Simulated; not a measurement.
# Co2TaGa, a composed functional: a self-consistent calculation at fixed positions

Program: an electronic-structure code (development build), plane waves with its own PAW datasets. The cell is a known structure type with other elements put in, then strained and with its atoms displaced. It was generated, and needn't be a real material.

## Input

Lengths are in Å, energies in eV and positions fractional. Keys for the starting density, mixing and convergence are left out.

```yaml
crystal:
  lattice:
    - [-0.093487, 3.089663, 3.111917]
    - [3.004451, 0.060458, 2.957972]
    - [2.996274, 2.927541, 0.068635]
  atoms:
    - { symbol: Co, position: [0.247163, 0.200614, 0.252035] }
    - { symbol: Co, position: [0.726182, 0.789558, 0.692823] }
    - { symbol: Ta, position: [0.542699, 0.483747, 0.425442] }
    - { symbol: Ga, position: [0.037941, 0.063965, 0.944389] }
kpoints:
  mp_grid: { grid: [5, 5, 5], shift: [0.0, 0.5, 0.5] }
magnetization:
  spin_polarized: false
scf:
  occupations: { method: cold, width: 0.0609 }
  lower_state_search: "off"
hamiltonian:
  pseudopotentials: { kind: paw }
  xc: { exchange: { rpw86: 0.65, rpbe: 0.35 }, correlation: lyp }
basis:
  ecutwfc: 420
```

## Result

- Free energy: -24066.7545 eV per cell, -6016.6886 eV per atom (its zero depends on the PAW datasets)
- Energy extrapolated to zero smearing: -24066.7547 eV per cell
- Valence electrons: 60
- k-points at the start of the run: 63
- Spin: not polarised

Electrons near each atom are the smooth valence density's integral over a sphere (radii in Å: Co 1.39, Ta 1.40, Ga 1.40). The spheres may overlap, only waves up to 11 Å⁻¹ are summed, and the values aren't ionic charges.

| Atom | Electrons |
|---|---|
| Co 1 | 17.07 |
| Co 2 | 17.13 |
| Ta 3 | 11.41 |
| Ga 4 | 12.51 |

Long-wave Fourier components of the smooth valence density, as the integral over the cell of the density times exp(-iG·r), in electrons:

| h k l | d, Å | Re | Im |
|---|---|---|---|
| 1 0 0 | 3.632 | 0.22 | -0.39 |
| 1 1 1 | 3.486 | 1.36 | -5.33 |
| 0 1 0 | 3.390 | 8.94 | -4.34 |
| 0 0 1 | 3.378 | -2.45 | -0.92 |
| 0 1 1 | 3.045 | -10.1 | -2.00 |
| 1 1 0 | 2.994 | -10.8 | -9.42 |
| 1 0 1 | 2.971 | -8.27 | -3.93 |
| 2 1 1 | 2.191 | 29.8 | 3.92 |
| 1 0 -1 | 2.163 | 29.3 | -8.57 |
| 1 -1 0 | 2.162 | 30.1 | 0.79 |
| 1 2 1 | 2.107 | 27.1 | 2.85 |
| 1 1 2 | 2.093 | 27.5 | 11.8 |
| 0 1 -1 | 2.035 | 25.6 | -8.50 |
| 1 -1 -1 | 1.873 | 7.32 | 0.66 |

This state isn't known to be the ground state. Spin polarisation was switched off, and a magnetic state may lie much lower.
